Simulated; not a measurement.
# SrZrH3, PBE: a self-consistent calculation at fixed positions

Program: an electronic-structure code (development build), plane waves with its own PAW datasets. The cell is a known structure type with other elements put in, at an estimated volume. It was generated, and needn't be a real material.

## Input

Lengths are in Å, energies in eV and positions fractional. Keys for the starting density, mixing and convergence are left out.

```yaml
crystal:
  lattice:
    - [4.006758, 0.0, 0.0]
    - [0.0, 4.006758, 0.0]
    - [0.0, 0.0, 4.006758]
  atoms:
    - { symbol: Sr, position: [0.0, 0.0, 0.0] }
    - { symbol: Zr, position: [0.5, 0.5, 0.5] }
    - { symbol: H, position: [0.5, 0.5, 0.0] }
    - { symbol: H, position: [0.0, 0.5, 0.5] }
    - { symbol: H, position: [0.5, 0.0, 0.5] }
kpoints:
  mp_grid: { grid: [5, 5, 5], shift: [0.5, 0.5, 0.5] }
magnetization:
  spin_polarized: false
scf:
  occupations: { method: fermi_dirac, width: 0.0144 }
  lower_state_search: "off"
hamiltonian:
  pseudopotentials: { kind: paw }
  xc: pbe
basis:
  ecutwfc: 420
```

## Result

- Free energy: -7776.8526 eV per cell, -1555.3705 eV per atom (its zero depends on the PAW datasets)
- Energy extrapolated to zero smearing: -7776.8493 eV per cell
- Valence electrons: 25
- k-points at the start of the run: 10
- Spin: not polarised

Electrons near each atom are the smooth valence density's integral over a sphere (radii in Å: Sr 1.40, Zr 1.40, H 0.66). The spheres may overlap, only waves up to 11 Å⁻¹ are summed, and the values aren't ionic charges.

| Atom | Electrons |
|---|---|
| Sr 1 | 8.11 |
| Zr 2 | 10.21 |
| H 3 | 0.69 |
| H 4 | 0.69 |
| H 5 | 0.69 |

Long-wave Fourier components of the smooth valence density, as its integral over the cell times exp(-iG·r), in electrons:

| h k l | d, Å | Re | Im |
|---|---|---|---|
| 0 0 1 | 4.007 | -2.50 | 0.00 |
| 0 1 0 | 4.007 | -2.50 | 0.00 |
| 1 0 0 | 4.007 | -2.50 | 0.00 |
| 0 1 1 | 2.833 | 9.12 | 0.00 |
| 0 1 -1 | 2.833 | 9.12 | 0.00 |
| 1 0 1 | 2.833 | 9.12 | 0.00 |
| 1 0 -1 | 2.833 | 9.12 | 0.00 |
| 1 1 0 | 2.833 | 9.12 | 0.00 |
| 1 -1 0 | 2.833 | 9.12 | 0.00 |
| 1 1 1 | 2.313 | 0.72 | 0.00 |
| 1 1 -1 | 2.313 | 0.72 | 0.00 |
| 1 -1 1 | 2.313 | 0.72 | 0.00 |
| 1 -1 -1 | 2.313 | 0.72 | 0.00 |
| 0 0 2 | 2.003 | 6.96 | 0.00 |

This state isn't known to be the ground state.
